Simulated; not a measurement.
# Cr2O2Br2, PBE: a self-consistent calculation at fixed positions

Program: an electronic-structure code (development build), plane waves with its own PAW datasets. The cell is strained, with displaced atoms. It was generated, and needn't be a real material.

## Input

Lengths are in Å, energies in eV and positions fractional. Keys for the starting density, mixing and convergence are left out.

```yaml
crystal:
  lattice:
    - [3.896374, 0.009844, -0.004535]
    - [0.008236, 3.259044, -0.037329]
    - [-0.009813, -0.096558, 8.432444]
  atoms:
    - { symbol: Cr, position: [0.252283, 0.219005, 0.097745] }
    - { symbol: Cr, position: [0.763493, 0.818917, 0.874625] }
    - { symbol: O, position: [0.213379, 0.750259, 0.959389] }
    - { symbol: O, position: [0.756082, 0.28558, 0.026114] }
    - { symbol: Br, position: [0.199833, 0.832767, 0.290115] }
    - { symbol: Br, position: [0.777793, 0.286813, 0.675506] }
kpoints:
  mp_grid: { grid: [5, 6, 2], shift: [0.5, 0.0, 0.5] }
magnetization:
  spin_polarized: false
scf:
  occupations: { method: fermi_dirac }
  lower_state_search: "off"
hamiltonian:
  pseudopotentials: { kind: paw }
  xc: pbe
basis:
  ecutwfc: 420
```

## Result

- Free energy: -13456.2180 eV per cell, -2242.7030 eV per atom (its zero depends on the PAW datasets)
- Energy extrapolated to zero smearing: -13456.0338 eV per cell
- Valence electrons: 54
- k-points at the start of the run: 30
- Spin: not polarised

Electrons near each atom are the smooth valence density's integral over a sphere (radii in Å: Cr 1.40, O 0.95, Br 1.40). The spheres may overlap, only waves up to 11 Å⁻¹ are summed, and the values aren't ionic charges.

| Atom | Electrons |
|---|---|
| Cr 1 | 14.11 |
| Cr 2 | 13.87 |
| O 3 | 5.70 |
| O 4 | 5.67 |
| Br 5 | 6.36 |
| Br 6 | 6.24 |

Long-wave Fourier components of the smooth valence density, as its integral over the cell times exp(-iG·r), in electrons:

| h k l | d, Å | Re | Im |
|---|---|---|---|
| 0 0 1 | 8.431 | 26.9 | 1.78 |
| 0 0 2 | 4.215 | 6.47 | 0.03 |
| 1 0 0 | 3.896 | 4.10 | 0.24 |
| 1 0 -1 | 3.540 | 19.0 | -2.14 |
| 1 0 1 | 3.534 | -16.5 | -1.26 |
| 0 1 0 | 3.258 | 5.89 | -0.98 |
| 0 1 -1 | 3.063 | 11.5 | -0.69 |
| 0 1 1 | 3.016 | -4.99 | -0.94 |
| 1 0 -2 | 2.865 | 10.9 | -3.37 |
| 1 0 2 | 2.858 | -11.0 | -0.69 |
| 0 0 3 | 2.810 | 2.15 | -0.02 |
| 0 1 -2 | 2.607 | 20.2 | -6.54 |
| 0 1 2 | 2.550 | -21.6 | -0.25 |
| 1 1 0 | 2.506 | -4.06 | 1.31 |

This state isn't known to be the ground state.
